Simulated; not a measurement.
# Ag6S2I2, PBE: a self-consistent calculation at fixed positions

Program: an electronic-structure code (development build), plane waves with its own PAW datasets. The cell is strained, with displaced atoms. It was generated, and needn't be a real material.

## Input

Lengths are in Å, energies in eV and positions fractional. Keys for the starting density, mixing and convergence are left out.

```yaml
crystal:
  lattice:
    - [9.62002, -0.088457, -0.001238]
    - [-0.044229, 5.006287, 0.045597]
    - [-0.000619, 0.045597, 4.877856]
  atoms:
    - { symbol: Ag, position: [0.258893, 0.883973, 0.015823] }
    - { symbol: Ag, position: [0.759961, 0.867252, 0.010248] }
    - { symbol: Ag, position: [0.004955, 0.522629, 0.898209] }
    - { symbol: Ag, position: [0.50918, 0.552654, 0.893416] }
    - { symbol: Ag, position: [0.437845, 0.037185, 0.534215] }
    - { symbol: Ag, position: [0.94037, 0.003556, 0.553533] }
    - { symbol: S, position: [0.020753, 0.04522, 0.02656] }
    - { symbol: S, position: [0.516669, 0.035902, 0.042064] }
    - { symbol: I, position: [0.246368, 0.50789, 0.499023] }
    - { symbol: I, position: [0.75348, 0.496872, 0.501982] }
kpoints:
  mp_grid: { grid: [2, 4, 4], shift: [0.5, 0.5, 0.5] }
magnetization:
  spin_polarized: false
scf:
  occupations: { method: fermi_dirac }
  lower_state_search: "off"
hamiltonian:
  pseudopotentials: { kind: paw }
  xc: pbe
basis:
  ecutwfc: 420
```

## Result

- Free energy: -62373.9997 eV per cell, -6237.4000 eV per atom (its zero depends on the PAW datasets)
- Energy extrapolated to zero smearing: -62373.9995 eV per cell
- Valence electrons: 160
- k-points at the start of the run: 16
- Spin: not polarised

Electrons near each atom are the smooth valence density's integral over a sphere (radii in Å: Ag 1.40, S 1.32, I 1.40). The spheres may overlap, only waves up to 11 Å⁻¹ are summed, and the values aren't ionic charges.

| Atom | Electrons |
|---|---|
| Ag 1 | 18.04 |
| Ag 2 | 18.01 |
| Ag 3 | 17.99 |
| Ag 4 | 17.96 |
| Ag 5 | 17.98 |
| Ag 6 | 18.00 |
| S 7 | 5.40 |
| S 8 | 5.37 |
| I 9 | 15.07 |
| I 10 | 15.06 |

Long-wave Fourier components of the smooth valence density, as its integral over the cell times exp(-iG·r), in electrons:

| h k l | d, Å | Re | Im |
|---|---|---|---|
| 1 0 0 | 9.619 | 0.95 | 0.06 |
| 0 1 0 | 5.005 | 4.64 | 24.3 |
| 0 0 1 | 4.877 | 7.91 | 23.8 |
| 2 0 0 | 4.809 | 4.51 | 21.0 |
| 1 -1 0 | 4.473 | 0.89 | -1.78 |
| 1 1 0 | 4.407 | -2.64 | -1.62 |
| 1 0 -1 | 4.350 | 1.93 | -1.10 |
| 1 0 1 | 4.350 | -1.35 | 2.42 |
| 0 1 1 | 3.526 | -1.06 | 14.2 |
| 2 -1 0 | 3.499 | 1.82 | 39.7 |
| 0 1 -1 | 3.461 | 2.70 | 37.9 |
| 2 1 0 | 3.437 | 2.53 | 4.80 |
| 2 0 -1 | 3.425 | 7.62 | -41.4 |
| 2 0 1 | 3.425 | 0.15 | 4.48 |

This state isn't known to be the ground state.
